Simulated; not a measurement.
# O6Na5SRhCaGeLi2, PBE: a self-consistent calculation at fixed positions

Program: an electronic-structure code (development build), plane waves with its own PAW datasets. The cell is a stack of two films. It was generated, and needn't be a real material.

## Input

Lengths are in Å, energies in eV and positions fractional. Keys for the starting density, mixing and convergence are left out.

```yaml
crystal:
  lattice:
    - [4.697872, 0.031626, 0.049474]
    - [-0.267113, -4.722484, 0.012039]
    - [0.129588, -0.038125, 12.343531]
  atoms:
    - { symbol: O, position: [0.945565, 0.468736, 0.365733] }
    - { symbol: O, position: [0.918548, 0.466661, 0.089831] }
    - { symbol: Na, position: [0.492105, 0.405086, 0.394701] }
    - { symbol: Na, position: [0.936978, 0.918263, 0.404202] }
    - { symbol: Na, position: [0.422783, 0.433324, 0.068077] }
    - { symbol: Na, position: [0.928194, 0.954305, 0.065953] }
    - { symbol: S, position: [0.480847, 0.954084, 0.554477] }
    - { symbol: Na, position: [0.896958, 0.419052, 0.52569] }
    - { symbol: Rh, position: [0.954521, 0.455255, 0.230645] }
    - { symbol: O, position: [0.530924, 0.631923, 0.855974] }
    - { symbol: O, position: [0.42926, 0.13005, 0.733227] }
    - { symbol: O, position: [0.040124, 0.173062, 0.922626] }
    - { symbol: O, position: [0.044089, 0.548996, 0.727763] }
    - { symbol: Ca, position: [0.819249, 0.95721, 0.697451] }
    - { symbol: Ge, position: [0.331302, 0.422487, 0.724727] }
    - { symbol: Li, position: [0.346458, 0.983437, 0.878569] }
    - { symbol: Li, position: [0.869779, 0.414809, 0.889991] }
kpoints:
  mp_grid: { grid: [4, 4, 2], shift: [0.0, 0.0, 0.5] }
magnetization:
  spin_polarized: false
scf:
  occupations: { method: fermi_dirac }
  lower_state_search: "off"
hamiltonian:
  pseudopotentials: { kind: paw }
  xc: pbe
basis:
  ecutwfc: 420
```

## Result

- Free energy: -24661.9077 eV per cell, -1450.7005 eV per atom (its zero depends on the PAW datasets)
- Energy extrapolated to zero smearing: -24661.7631 eV per cell
- Valence electrons: 134
- k-points at the start of the run: 16
- Spin: not polarised

Electrons near each atom are the smooth valence density's integral over a sphere (radii in Å: O 0.95, Na 1.40, S 1.32, Rh 1.40, Ca 1.40, Ge 1.40, Li 1.40). The spheres may overlap, only waves up to 11 Å⁻¹ are summed, and the values aren't ionic charges.

| Atom | Electrons |
|---|---|
| O 1 | 5.91 |
| O 2 | 5.71 |
| Na 3 | 8.40 |
| Na 4 | 8.40 |
| Na 5 | 8.29 |
| Na 6 | 8.50 |
| S 7 | 5.35 |
| Na 8 | 8.59 |
| Rh 9 | 17.47 |
| O 10 | 5.56 |
| O 11 | 6.07 |
| O 12 | 5.66 |
| O 13 | 5.96 |
| Ca 14 | 8.75 |
| Ge 15 | 16.03 |
| Li 16 | 3.74 |
| Li 17 | 4.79 |

Long-wave Fourier components of the smooth valence density, as its integral over the cell times exp(-iG·r), in electrons:

| h k l | d, Å | Re | Im |
|---|---|---|---|
| 0 0 1 | 12.341 | -2.48 | 7.38 |
| 0 0 2 | 6.171 | -12.5 | -1.67 |
| 0 1 0 | 4.721 | -31.0 | -17.5 |
| 1 0 0 | 4.688 | 22.5 | 7.27 |
| 0 1 1 | 4.418 | -0.81 | 12.9 |
| 1 0 1 | 4.414 | 16.7 | -28.4 |
| 0 1 -1 | 4.400 | 0.25 | -15.0 |
| 1 0 -1 | 4.351 | -12.3 | 17.0 |
| 0 0 3 | 4.114 | 7.28 | -29.1 |
| 1 0 2 | 3.772 | 0.31 | 5.51 |
| 0 1 2 | 3.761 | 13.8 | 2.70 |
| 0 1 -2 | 3.738 | 16.2 | 1.18 |
| 1 0 -2 | 3.695 | -0.20 | 12.2 |
| 1 -1 0 | 3.437 | 5.90 | 4.62 |

This state isn't known to be the ground state.
